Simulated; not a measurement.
# KCdN3Bi6, a composed functional: a self-consistent calculation at fixed positions

Program: an electronic-structure code (development build), plane waves with its own PAW datasets. The cell is disordered. It was generated, and needn't be a real material.

## Input

Lengths are in Å, energies in eV and positions fractional. Keys for the starting density, mixing and convergence are left out.

```yaml
crystal:
  lattice:
    - [6.707471, -0.008523, 1.565231]
    - [0.09591, 5.016808, -0.376024]
    - [0.775687, 0.24086, 9.923745]
  atoms:
    - { symbol: K, position: [0.286676, 0.446014, 0.174699] }
    - { symbol: Cd, position: [0.336112, 0.977803, 0.553495] }
    - { symbol: "N", position: [0.07218, 0.917571, 0.851913] }
    - { symbol: "N", position: [0.933919, 0.125786, 0.101218] }
    - { symbol: "N", position: [0.350967, 0.666479, 0.780987] }
    - { symbol: Bi, position: [0.773768, 0.64648, 0.194779] }
    - { symbol: Bi, position: [0.62322, 0.467352, 0.516391] }
    - { symbol: Bi, position: [0.958138, 0.979263, 0.399604] }
    - { symbol: Bi, position: [0.597115, 0.924206, 0.941593] }
    - { symbol: Bi, position: [0.065169, 0.487639, 0.556774] }
    - { symbol: Bi, position: [0.913076, 0.416684, 0.88139] }
kpoints:
  mp_grid: { grid: [3, 4, 2], shift: [0.5, 0.5, 0.0] }
magnetization:
  spin_polarized: false
scf:
  occupations: { method: cold, width: 0.024 }
  lower_state_search: "off"
hamiltonian:
  pseudopotentials: { kind: paw }
  xc: { exchange: { slater: 0.78, rpw86: 0.22 }, correlation: pbe }
basis:
  ecutwfc: 420
```

## Result

- Free energy: -83290.5169 eV per cell, -7571.8652 eV per atom (its zero depends on the PAW datasets)
- Energy extrapolated to zero smearing: -83290.5164 eV per cell
- Valence electrons: 134
- k-points at the start of the run: 12
- Spin: not polarised

Electrons near each atom are the smooth valence density's integral over a sphere (radii in Å: K 1.40, Cd 1.40, N 1.02, Bi 1.40). The spheres may overlap, only waves up to 11 Å⁻¹ are summed, and the values aren't ionic charges.

| Atom | Electrons |
|---|---|
| K 1 | 7.83 |
| Cd 2 | 18.60 |
| N 3 | 4.17 |
| N 4 | 4.23 |
| N 5 | 4.17 |
| Bi 6 | 12.71 |
| Bi 7 | 12.71 |
| Bi 8 | 12.77 |
| Bi 9 | 12.63 |
| Bi 10 | 12.80 |
| Bi 11 | 12.64 |

Long-wave Fourier components of the smooth valence density, as its integral over the cell times exp(-iG·r), in electrons:

| h k l | d, Å | Re | Im |
|---|---|---|---|
| 0 0 1 | 9.478 | -16.7 | 4.12 |
| 1 0 0 | 6.564 | 11.9 | 6.88 |
| 1 0 1 | 6.375 | 12.9 | 14.2 |
| 0 1 0 | 5.025 | -3.04 | 9.82 |
| 1 0 -1 | 4.764 | -10.5 | 23.5 |
| 0 0 2 | 4.739 | 28.6 | -1.76 |
| 1 0 2 | 4.552 | -23.6 | 11.5 |
| 0 1 -1 | 4.537 | -3.77 | -0.15 |
| 0 1 1 | 4.348 | -0.58 | 3.78 |
| 1 1 0 | 4.021 | -10.6 | -20.6 |
| 1 -1 1 | 3.984 | -1.52 | -6.15 |
| 1 -1 0 | 3.960 | -5.33 | -3.69 |
| 1 1 1 | 3.910 | 1.00 | 4.50 |
| 0 1 -2 | 3.540 | 14.2 | -19.0 |

This state isn't known to be the ground state.
